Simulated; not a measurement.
# YSn6Ga6, a composed functional: a self-consistent calculation at fixed positions

Program: an electronic-structure code (development build), plane waves with its own PAW datasets. The cell is a slab in vacuum. It was generated, and needn't be a real material.

## Input

Lengths are in Å, energies in eV and positions fractional. Keys for the starting density, mixing and convergence are left out.

```yaml
crystal:
  lattice:
    - [5.781819, 0.0, 0.0]
    - [2.891935, -4.955218, 0.0]
    - [0.0, 0.0, 24.86540344]
  atoms:
    - { symbol: "Y", position: [0.971315, 0.014559, 0.52490065] }
    - { symbol: Sn, position: [0.293614, 0.382903, 0.34219297] }
    - { symbol: Sn, position: [0.677195, 0.638677, 0.34184042] }
    - { symbol: Sn, position: [0.369079, 0.316873, 0.52560653] }
    - { symbol: Sn, position: [0.65418, 0.663244, 0.5254087] }
    - { symbol: Sn, position: [0.029794, 0.956426, 0.40605937] }
    - { symbol: Sn, position: [0.977529, 0.988875, 0.65815958] }
    - { symbol: Ga, position: [0.499182, 0.47527, 0.43729325] }
    - { symbol: Ga, position: [0.997247, 0.474426, 0.42270933] }
    - { symbol: Ga, position: [0.490232, 0.997102, 0.43028918] }
    - { symbol: Ga, position: [0.490874, 0.975272, 0.62031653] }
    - { symbol: Ga, position: [0.048631, 0.431306, 0.63035731] }
    - { symbol: Ga, position: [0.445494, 0.49029, 0.63037655] }
kpoints:
  mp_grid: { grid: [4, 4, 1], shift: [0.0, 0.0, 0.0] }
magnetization:
  spin_polarized: false
scf:
  occupations: { method: fermi_dirac, width: 0.0233 }
  lower_state_search: "off"
hamiltonian:
  pseudopotentials: { kind: paw }
  xc: { exchange: b88, correlation: vwn5 }
efield:
  axis: 3
  dipole_correction: true
  amplitude: 0.3
basis:
  ecutwfc: 420
```

## Result

- Free energy: -63478.1654 eV per cell, -4882.9358 eV per atom (its zero depends on the PAW datasets)
- Energy extrapolated to zero smearing: -63478.1555 eV per cell
- Valence electrons: 173
- k-points at the start of the run: 10
- Spin: not polarised

Electrons near each atom are the smooth valence density's integral over a sphere (radii in Å: Y 1.40, Sn 1.40, Ga 1.40). The spheres may overlap, only waves up to 11 Å⁻¹ are summed, and the values aren't ionic charges.

| Atom | Electrons |
|---|---|
| Y 1 | 8.95 |
| Sn 2 | 12.30 |
| Sn 3 | 12.27 |
| Sn 4 | 12.44 |
| Sn 5 | 12.37 |
| Sn 6 | 12.34 |
| Sn 7 | 12.21 |
| Ga 8 | 12.18 |
| Ga 9 | 12.22 |
| Ga 10 | 12.08 |
| Ga 11 | 11.96 |
| Ga 12 | 11.97 |
| Ga 13 | 11.94 |

Long-wave Fourier components of the smooth valence density, as its integral over the cell times exp(-iG·r), in electrons:

| h k l | d, Å | Re | Im |
|---|---|---|---|
| 0 0 1 | 24.865 | -134 | -2.02 |
| 0 0 2 | 12.433 | 47.4 | 4.40 |
| 0 0 3 | 8.289 | 26.8 | -8.87 |
| 0 0 4 | 6.216 | -47.6 | 15.9 |
| 1 1 0 | 4.995 | -11.2 | 3.44 |
| 1 0 0 | 4.994 | -14.1 | -7.03 |
| 0 0 5 | 4.973 | 22.4 | -21.1 |
| 0 1 0 | 4.955 | -17.0 | -3.45 |
| 1 1 1 | 4.897 | 6.12 | 5.99 |
| 1 1 -1 | 4.897 | 11.9 | -10.3 |
| 1 0 1 | 4.896 | 15.6 | 9.66 |
| 1 0 -1 | 4.896 | 11.7 | -0.42 |
| 0 1 1 | 4.860 | 15.5 | 15.7 |
| 0 1 -1 | 4.860 | 8.63 | -9.18 |

This state isn't known to be the ground state.
